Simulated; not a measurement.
# MgAg2Au3S6, r2SCAN: a self-consistent calculation at fixed positions

Program: an electronic-structure code (development build), plane waves with its own PAW datasets. The cell is a known structure type with other elements put in, at an estimated volume. It was generated, and needn't be a real material.

## Input

Lengths are in Å, energies in eV and positions fractional. Keys for the starting density, mixing and convergence are left out.

```yaml
crystal:
  lattice:
    - [2.730733, 4.729767, 0.0]
    - [-2.730733, 4.729767, 0.0]
    - [0.0, 0.0, 7.918617]
  atoms:
    - { symbol: Mg, position: [0.0, 0.0, 0.0] }
    - { symbol: Ag, position: [0.3333, 0.3334, 0.0] }
    - { symbol: Ag, position: [0.6667, 0.6666, 0.0] }
    - { symbol: Au, position: [0.3409, 0.6591, 0.5] }
    - { symbol: Au, position: [0.6591, 0.0, 0.5] }
    - { symbol: Au, position: [0.0, 0.3409, 0.5] }
    - { symbol: S, position: [0.6667, 0.6666, 0.3153] }
    - { symbol: S, position: [0.6666, 0.6667, 0.6847] }
    - { symbol: S, position: [0.3333, 0.3334, 0.3153] }
    - { symbol: S, position: [0.3333, 0.3333, 0.6847] }
    - { symbol: S, position: [0.0, 0.0, 0.3254] }
    - { symbol: S, position: [0.0, 0.0, 0.6746] }
kpoints:
  mp_grid: { grid: [4, 4, 3], shift: [0.0, 0.0, 0.0] }
magnetization:
  spin_polarized: false
scf:
  occupations: { method: fermi_dirac }
  lower_state_search: "off"
hamiltonian:
  pseudopotentials: { kind: paw }
  xc: r2scan
basis:
  ecutwfc: 500
```

## Result

- Free energy: -62049.5905 eV per cell, -5170.7992 eV per atom (its zero depends on the PAW datasets)
- Energy extrapolated to zero smearing: -62049.4883 eV per cell
- Valence electrons: 141
- k-points at the start of the run: 17
- Spin: not polarised

Electrons near each atom are the smooth valence density's integral over a sphere (radii in Å: Mg 1.40, Ag 1.40, Au 1.40, S 1.32). The spheres may overlap, only waves up to 11 Å⁻¹ are summed, and the values aren't ionic charges.

| Atom | Electrons |
|---|---|
| Mg 1 | 8.77 |
| Ag 2 | 18.03 |
| Ag 3 | 18.03 |
| Au 4 | 18.62 |
| Au 5 | 18.62 |
| Au 6 | 18.62 |
| S 7 | 5.68 |
| S 8 | 5.68 |
| S 9 | 5.68 |
| S 10 | 5.68 |
| S 11 | 5.71 |
| S 12 | 5.71 |

Long-wave Fourier components of the smooth valence density, as its integral over the cell times exp(-iG·r), in electrons:

| h k l | d, Å | Re | Im |
|---|---|---|---|
| 0 0 1 | 7.919 | -21.2 | 0.00 |
| 0 1 0 | 4.730 | -8.81 | 0.00 |
| 1 1 0 | 4.730 | -8.80 | 0.00 |
| 1 0 0 | 4.730 | -8.80 | 0.00 |
| 0 1 1 | 4.061 | -6.39 | 0.00 |
| 0 1 -1 | 4.061 | -6.39 | 0.00 |
| 1 0 1 | 4.061 | -6.37 | 0.00 |
| 1 0 -1 | 4.061 | -6.38 | 0.00 |
| 1 1 1 | 4.061 | -6.37 | 0.00 |
| 1 1 -1 | 4.061 | -6.38 | 0.00 |
| 0 0 2 | 3.959 | 65.2 | 0.00 |
| 0 1 2 | 3.036 | -6.20 | 0.00 |
| 0 1 -2 | 3.036 | -6.20 | 0.00 |
| 1 0 2 | 3.036 | -6.19 | 0.00 |

This state isn't known to be the ground state.
